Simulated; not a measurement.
# Sb8Cu4Pr4, PBEsol: a self-consistent calculation at fixed positions

Program: an electronic-structure code (development build), plane waves with its own PAW datasets. The cell is a slab in vacuum. It was generated, and needn't be a real material.

## Input

Lengths are in Å, energies in eV and positions fractional. Keys for the starting density, mixing and convergence are left out.

```yaml
crystal:
  lattice:
    - [4.387627, 0.0, 0.0]
    - [0.046109, 10.267829, 0.0]
    - [0.0, 0.0, 23.701679]
  atoms:
    - { symbol: Sb, position: [0.237126, 0.680034, 0.45509718] }
    - { symbol: Sb, position: [0.257397, 0.663855, 0.63272433] }
    - { symbol: Sb, position: [0.727589, 0.334338, 0.35862438] }
    - { symbol: Sb, position: [0.771004, 0.342115, 0.54687255] }
    - { symbol: Cu, position: [0.234325, 0.991987, 0.3643791] }
    - { symbol: Cu, position: [0.268402, 0.008348, 0.54036628] }
    - { symbol: Cu, position: [0.781224, 0.010023, 0.45468739] }
    - { symbol: Cu, position: [0.766743, 0.004798, 0.64137562] }
    - { symbol: Pr, position: [0.284824, 0.225099, 0.45479704] }
    - { symbol: Pr, position: [0.256587, 0.248373, 0.63311732] }
    - { symbol: Pr, position: [0.695188, 0.740849, 0.36867794] }
    - { symbol: Pr, position: [0.787827, 0.760221, 0.54647397] }
    - { symbol: Sb, position: [0.276135, 0.510556, 0.36065414] }
    - { symbol: Sb, position: [0.288605, 0.491581, 0.54953781] }
    - { symbol: Sb, position: [0.779886, 0.505427, 0.45976739] }
    - { symbol: Sb, position: [0.731255, 0.529124, 0.63137809] }
kpoints:
  mp_grid: { grid: [4, 2, 1], shift: [0.0, 0.0, 0.0] }
magnetization:
  spin_polarized: false
scf:
  occupations: { method: gaussian, width: 0.0611 }
  lower_state_search: "off"
hamiltonian:
  pseudopotentials: { kind: paw }
  xc: pbesol
efield:
  axis: 3
  dipole_correction: true
basis:
  ecutwfc: 420
```

## Result

- Free energy: -104971.3839 eV per cell, -6560.7115 eV per atom (its zero depends on the PAW datasets)
- Energy extrapolated to zero smearing: -104971.3000 eV per cell
- Valence electrons: 248
- k-points at the start of the run: 6
- Spin: not polarised

Electrons near each atom are the smooth valence density's integral over a sphere (radii in Å: Sb 1.40, Cu 1.40, Pr 1.40). The spheres may overlap, only waves up to 11 Å⁻¹ are summed, and the values aren't ionic charges.

| Atom | Electrons |
|---|---|
| Sb 1 | 13.38 |
| Sb 2 | 13.44 |
| Sb 3 | 13.12 |
| Sb 4 | 13.48 |
| Cu 5 | 18.08 |
| Cu 6 | 18.14 |
| Cu 7 | 18.14 |
| Cu 8 | 18.06 |
| Pr 9 | 10.41 |
| Pr 10 | 10.41 |
| Pr 11 | 10.46 |
| Pr 12 | 10.47 |
| Sb 13 | 13.25 |
| Sb 14 | 13.55 |
| Sb 15 | 13.38 |
| Sb 16 | 13.48 |

Long-wave Fourier components of the smooth valence density, as the integral over the cell of the density times exp(-iG·r), in electrons:

| h k l | d, Å | Re | Im |
|---|---|---|---|
| 0 0 1 | 23.702 | -199 | 0.05 |
| 0 0 2 | 11.851 | 84.4 | -1.07 |
| 0 1 0 | 10.268 | -8.57 | 2.50 |
| 0 1 1 | 9.422 | 5.62 | -2.26 |
| 0 1 -1 | 9.422 | 7.05 | -1.52 |
| 0 0 3 | 7.901 | 19.4 | 2.54 |
| 0 1 2 | 7.760 | -1.62 | 3.66 |
| 0 1 -2 | 7.760 | -1.10 | -3.42 |
| 0 1 3 | 6.261 | 0.03 | -6.07 |
| 0 1 -3 | 6.261 | -6.06 | 10.8 |
| 0 0 4 | 5.925 | -55.9 | -2.93 |
| 0 2 0 | 5.134 | 55.1 | -10.2 |
| 0 1 4 | 5.132 | -0.94 | 6.26 |
| 0 1 -4 | 5.132 | 11.2 | -14.9 |

This state isn't known to be the ground state. Spin polarisation was switched off, and a magnetic state may lie much lower.
